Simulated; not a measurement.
# VF3, r2SCAN +U: a self-consistent calculation at fixed positions

Program: an electronic-structure code (development build), plane waves with its own PAW datasets. The cell is a known structure type with other elements put in, at an estimated volume. It was generated, and needn't be a real material.

## Input

Lengths are in Å, energies in eV and positions fractional. Keys for the starting density, mixing and convergence are left out.

```yaml
crystal:
  lattice:
    - [3.95782667, 0.0, 0.0]
    - [0.0, 3.95782667, 0.0]
    - [0.0, 0.0, 3.95782667]
  atoms:
    - { symbol: V, position: [0.0, 0.0, 0.0], spin: 2.0 }
    - { symbol: F, position: [0.5, 0.0, 0.0] }
    - { symbol: F, position: [0.0, 0.5, 0.0] }
    - { symbol: F, position: [0.0, 0.0, 0.5] }
kpoints:
  mp_grid: { grid: [5, 5, 5], shift: [0.0, 0.0, 0.0] }
magnetization:
  spin_polarized: true
scf:
  occupations: { method: fermi_dirac, width: 0.0703 }
hamiltonian:
  pseudopotentials: { kind: paw }
  xc: r2scan
  hubbard:
    projectors: all-electron-ortho-atomic
    sites: [{ species: V, l: d, u_eff: 2.73 }]
basis:
  ecutwfc: 500
```

## Result

- Free energy: -5349.3202 eV per cell, -1337.3301 eV per atom (its zero depends on the PAW datasets)
- Energy extrapolated to zero smearing: -5349.3202 eV per cell
- Valence electrons: 34
- k-points at the start of the run: 63 (the crystal's symmetry wasn't imposed)
- Spin: collinear
- Total spin moment of the cell: about 2.0 μB

Electrons near each atom are the smooth valence density's integral over a sphere (radii in Å: V 1.40, F 0.96). The spheres may overlap, only waves up to 11 Å⁻¹ are summed, and the values aren't ionic charges. The spin moments are the program's own, from other spheres that don't overlap.

| Atom | Electrons | Spin moment, μB |
|---|---|---|
| V 1 | 12.39 | 1.59 |
| F 2 | 6.78 | 0.01 |
| F 3 | 6.78 | 0.01 |
| F 4 | 6.78 | 0.01 |

Eigenvalues of the Hubbard occupation matrices (spin up; spin down):

- V 1 3d: 0.10 0.17 0.17 0.99 0.99; 0.06 0.06 0.07 0.15 0.15

Long-wave Fourier components of the smooth valence density, as the integral over the cell of the density times exp(-iG·r), in electrons:

| h k l | d, Å | Re | Im |
|---|---|---|---|
| 0 0 1 | 3.958 | 15.6 | 0.00 |
| 0 1 0 | 3.958 | 15.6 | 0.00 |
| 1 0 0 | 3.958 | 15.6 | 0.00 |
| 0 1 1 | 2.799 | 2.46 | 0.00 |
| 0 1 -1 | 2.799 | 2.36 | 0.00 |
| 1 0 1 | 2.799 | 2.36 | 0.00 |
| 1 0 -1 | 2.799 | 2.46 | 0.00 |
| 1 1 0 | 2.799 | 2.36 | 0.00 |
| 1 -1 0 | 2.799 | 2.46 | 0.00 |
| 1 1 1 | 2.285 | -7.14 | 0.00 |
| 1 1 -1 | 2.285 | -7.14 | 0.00 |
| 1 -1 1 | 2.285 | -7.14 | 0.00 |
| 1 -1 -1 | 2.285 | -7.07 | 0.00 |
| 0 0 2 | 1.979 | 17.6 | 0.00 |

This state isn't known to be the ground state.
